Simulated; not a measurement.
# BaCoN3, HSE06: a self-consistent calculation at fixed positions

Program: an electronic-structure code (development build), plane waves with its own PAW datasets. The cell is a known structure type with other elements put in, at an estimated volume. It was generated, and needn't be a real material.

## Input

Lengths are in Å, energies in eV and positions fractional. Keys for the starting density, mixing and convergence are left out.

```yaml
crystal:
  lattice:
    - [-3.92879696, 0.0, 0.0]
    - [0.0, -2.79653817, 2.80467087]
    - [0.0, 2.79653817, 2.80467087]
  atoms:
    - { symbol: Ba, position: [0.0, 0.0, 0.0] }
    - { symbol: Co, position: [0.5, 0.5124, 0.5124], spin: 3.0 }
    - { symbol: "N", position: [0.0, 0.4874, 0.4874] }
    - { symbol: "N", position: [0.5, 0.99184, 0.50524] }
    - { symbol: "N", position: [0.5, 0.50524, 0.99184] }
kpoints:
  mp_grid: { grid: [3, 3, 3], shift: [0, 0, 0] }
magnetization:
  spin_polarized: true
scf:
  occupations: { method: gaussian, width: 0.0378 }
hamiltonian:
  pseudopotentials: { kind: paw }
  xc: hse06
basis:
  ecutwfc: 420
```

## Result

The hybrid ran on the mesh above. Its free energy and density were then corrected to a 5×5×5 mesh, by adding the change that a PBE run showed between the two meshes.

- Free energy: -12226.2262 eV per cell, -2445.2452 eV per atom (its zero depends on the PAW datasets)
- Valence electrons: 42
- k-points at the start of the run: 8
- Spin: collinear
- Total spin moment of the cell: about 5.4 μB

Electrons near each atom are the smooth valence density's integral over a sphere (radii in Å: Ba 1.40, Co 1.39, N 1.02). The spheres may overlap, only waves up to 11 Å⁻¹ are summed, and the values aren't ionic charges. The spin moments are the program's own, from other spheres that don't overlap.

| Atom | Electrons | Spin moment, μB |
|---|---|---|
| Ba 1 | 7.48 | 0.08 |
| Co 2 | 17.53 | 2.29 |
| N 3 | 4.64 | 0.91 |
| N 4 | 4.64 | 0.92 |
| N 5 | 4.64 | 0.92 |

Long-wave Fourier components of the smooth valence density, as its integral over the cell times exp(-iG·r), in electrons:

| h k l | d, Å | Re | Im |
|---|---|---|---|
| 0 0 1 | 3.961 | -12.7 | 1.11 |
| 0 1 0 | 3.961 | -12.7 | 1.11 |
| 1 0 0 | 3.929 | -12.7 | 0.00 |
| 0 1 1 | 2.805 | 11.6 | -1.50 |
| 0 1 -1 | 2.796 | 11.8 | 0.00 |
| 1 0 1 | 2.789 | 11.7 | -1.46 |
| 1 0 -1 | 2.789 | 11.7 | 1.46 |
| 1 1 0 | 2.789 | 11.7 | -1.46 |
| 1 -1 0 | 2.789 | 11.7 | 1.46 |
| 1 1 1 | 2.283 | -1.28 | 2.14 |
| 1 -1 -1 | 2.283 | -1.28 | -2.14 |
| 1 1 -1 | 2.278 | -1.38 | 0.00 |
| 1 -1 1 | 2.278 | -1.38 | 0.00 |
| 0 0 2 | 1.980 | 15.9 | -1.08 |

This state isn't known to be the ground state. A hybrid can settle in a wrong state on a partly filled d or f shell, so these values are doubtful.
